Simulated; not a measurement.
# H8Na2Te2, r2SCAN: a self-consistent calculation at fixed positions

Program: an electronic-structure code (development build), plane waves with its own PAW datasets. The cell is a known structure type with other elements put in, at an estimated volume. It was generated, and needn't be a real material.

## Input

Lengths are in Å, energies in eV and positions fractional. Keys for the starting density, mixing and convergence are left out.

```yaml
crystal:
  lattice:
    - [3.765018, 3.461375, 0.0]
    - [3.765018, -3.461375, 0.0]
    - [0.0, 0.0, -7.553299]
  atoms:
    - { symbol: H, position: [0.1744, 0.1998, 0.75] }
    - { symbol: H, position: [0.8256, 0.8002, 0.25] }
    - { symbol: H, position: [0.1998, 0.1744, 0.25] }
    - { symbol: H, position: [0.8002, 0.8256, 0.75] }
    - { symbol: H, position: [0.6911, 0.3089, 0.572] }
    - { symbol: H, position: [0.3089, 0.6911, 0.072] }
    - { symbol: H, position: [0.3089, 0.6911, 0.428] }
    - { symbol: H, position: [0.6911, 0.3089, 0.928] }
    - { symbol: Na, position: [0.3534, 0.6466, 0.75] }
    - { symbol: Na, position: [0.6466, 0.3534, 0.25] }
    - { symbol: Te, position: [0.839, 0.161, 0.75] }
    - { symbol: Te, position: [0.161, 0.839, 0.25] }
kpoints:
  mp_grid: { grid: [4, 4, 3], shift: [0.0, 0.0, 0.5] }
magnetization:
  spin_polarized: false
scf:
  occupations: { method: fermi_dirac }
  lower_state_search: "off"
hamiltonian:
  pseudopotentials: { kind: paw }
  xc: r2scan
basis:
  ecutwfc: 500
```

## Result

- Free energy: -17082.7457 eV per cell, -1423.5621 eV per atom (its zero depends on the PAW datasets)
- Energy extrapolated to zero smearing: -17082.6405 eV per cell
- Valence electrons: 58
- k-points at the start of the run: 14
- Spin: not polarised

Electrons near each atom are the smooth valence density's integral over a sphere (radii in Å: H 0.66, Na 1.40, Te 1.40). The spheres may overlap, only waves up to 11 Å⁻¹ are summed, and the values aren't ionic charges.

| Atom | Electrons |
|---|---|
| H 1 | 0.64 |
| H 2 | 0.64 |
| H 3 | 0.64 |
| H 4 | 0.64 |
| H 5 | 0.66 |
| H 6 | 0.66 |
| H 7 | 0.66 |
| H 8 | 0.66 |
| Na 9 | 8.21 |
| Na 10 | 8.21 |
| Te 11 | 14.36 |
| Te 12 | 14.36 |

Long-wave Fourier components of the smooth valence density, as its integral over the cell times exp(-iG·r), in electrons:

| h k l | d, Å | Re | Im |
|---|---|---|---|
| 0 1 0 | 5.096 | 4.07 | 0.00 |
| 1 0 0 | 5.096 | 4.07 | 0.00 |
| 0 1 1 | 4.225 | 9.51 | 0.00 |
| 0 1 -1 | 4.225 | -9.51 | 0.00 |
| 1 0 1 | 4.225 | -9.51 | 0.00 |
| 1 0 -1 | 4.225 | 9.51 | 0.00 |
| 0 0 2 | 3.777 | -37.5 | 0.00 |
| 1 1 0 | 3.765 | 37.2 | 0.00 |
| 1 -1 0 | 3.461 | -11.8 | 0.00 |
| 1 -1 1 | 3.147 | -30.0 | 0.00 |
| 1 -1 -1 | 3.147 | 30.0 | 0.00 |
| 0 1 2 | 3.034 | -3.67 | 0.00 |
| 0 1 -2 | 3.034 | -3.67 | 0.00 |
| 1 0 2 | 3.034 | -3.67 | 0.00 |

This state isn't known to be the ground state.
